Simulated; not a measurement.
# Yb2Si4, PBE: a self-consistent calculation at fixed positions

Program: an electronic-structure code (development build), plane waves with its own PAW datasets. The cell is strained, with displaced atoms. It was generated, and needn't be a real material.

## Input

Lengths are in Å, energies in eV and positions fractional. Keys for the starting density, mixing and convergence are left out.

```yaml
crystal:
  lattice:
    - [1.950958, 3.378985, -4.237048]
    - [-1.941807, 3.374981, 0.00102]
    - [1.939172, 3.37474, 4.228242]
  atoms:
    - { symbol: Yb, position: [0.99123, 0.022856, 0.989034], spin: 1, spin_axis: [0.94694, -0.09335, -0.30755] }
    - { symbol: Yb, position: [0.501225, 0.976302, 0.505161], spin: 1, spin_axis: [0.89529, -0.43872, 0.0773] }
    - { symbol: Si, position: [0.422682, 0.357696, 0.911541] }
    - { symbol: Si, position: [0.91902, 0.333858, 0.403462] }
    - { symbol: Si, position: [0.081399, 0.67692, 0.593278] }
    - { symbol: Si, position: [0.581965, 0.654785, 0.099298] }
kpoints:
  mp_grid: { grid: [4, 5, 4], shift: [0.0, 0.5, 0.0] }
magnetization:
  noncollinear: true
  spin_orbit: false
scf:
  occupations: { method: gaussian, width: 0.0205 }
hamiltonian:
  pseudopotentials: { kind: paw }
  xc: pbe
basis:
  ecutwfc: 420
```

## Result

- Free energy: -30135.5083 eV per cell, -5022.5847 eV per atom (its zero depends on the PAW datasets)
- Energy extrapolated to zero smearing: -30135.5082 eV per cell
- Valence electrons: 64
- k-points at the start of the run: 42
- Spin: spinor wavefunctions, with every site's spin moment under 0.01 μB

Electrons near each atom are the smooth valence density's integral over a sphere (radii in Å: Yb 1.40, Si 1.40). The spheres may overlap, only waves up to 11 Å⁻¹ are summed, and the values aren't ionic charges.

| Atom | Electrons |
|---|---|
| Yb 1 | 22.12 |
| Yb 2 | 22.12 |
| Si 3 | 3.80 |
| Si 4 | 3.82 |
| Si 5 | 3.77 |
| Si 6 | 3.83 |

Long-wave Fourier components of the smooth valence density, as its integral over the cell times exp(-iG·r), in electrons:

| h k l | d, Å | Re | Im |
|---|---|---|---|
| 1 0 0 | 5.280 | -0.06 | 1.38 |
| 0 0 1 | 5.265 | -0.02 | 1.91 |
| 1 0 -1 | 4.233 | 30.3 | 0.18 |
| 0 1 1 | 3.538 | -0.47 | -3.43 |
| 1 1 0 | 3.537 | 0.65 | -4.17 |
| 1 1 1 | 3.376 | 32.0 | 1.73 |
| 1 0 1 | 3.370 | 32.2 | 1.53 |
| 0 1 0 | 3.367 | 31.4 | 0.22 |
| 2 1 0 | 2.640 | 31.2 | 1.45 |
| 2 0 0 | 2.640 | 31.6 | 1.40 |
| 0 1 2 | 2.638 | 31.8 | 1.09 |
| 1 -1 -1 | 2.638 | 31.2 | 0.14 |
| 0 0 2 | 2.633 | 30.9 | 1.07 |
| 1 1 -1 | 2.633 | 31.4 | 0.18 |

This state isn't known to be the ground state.
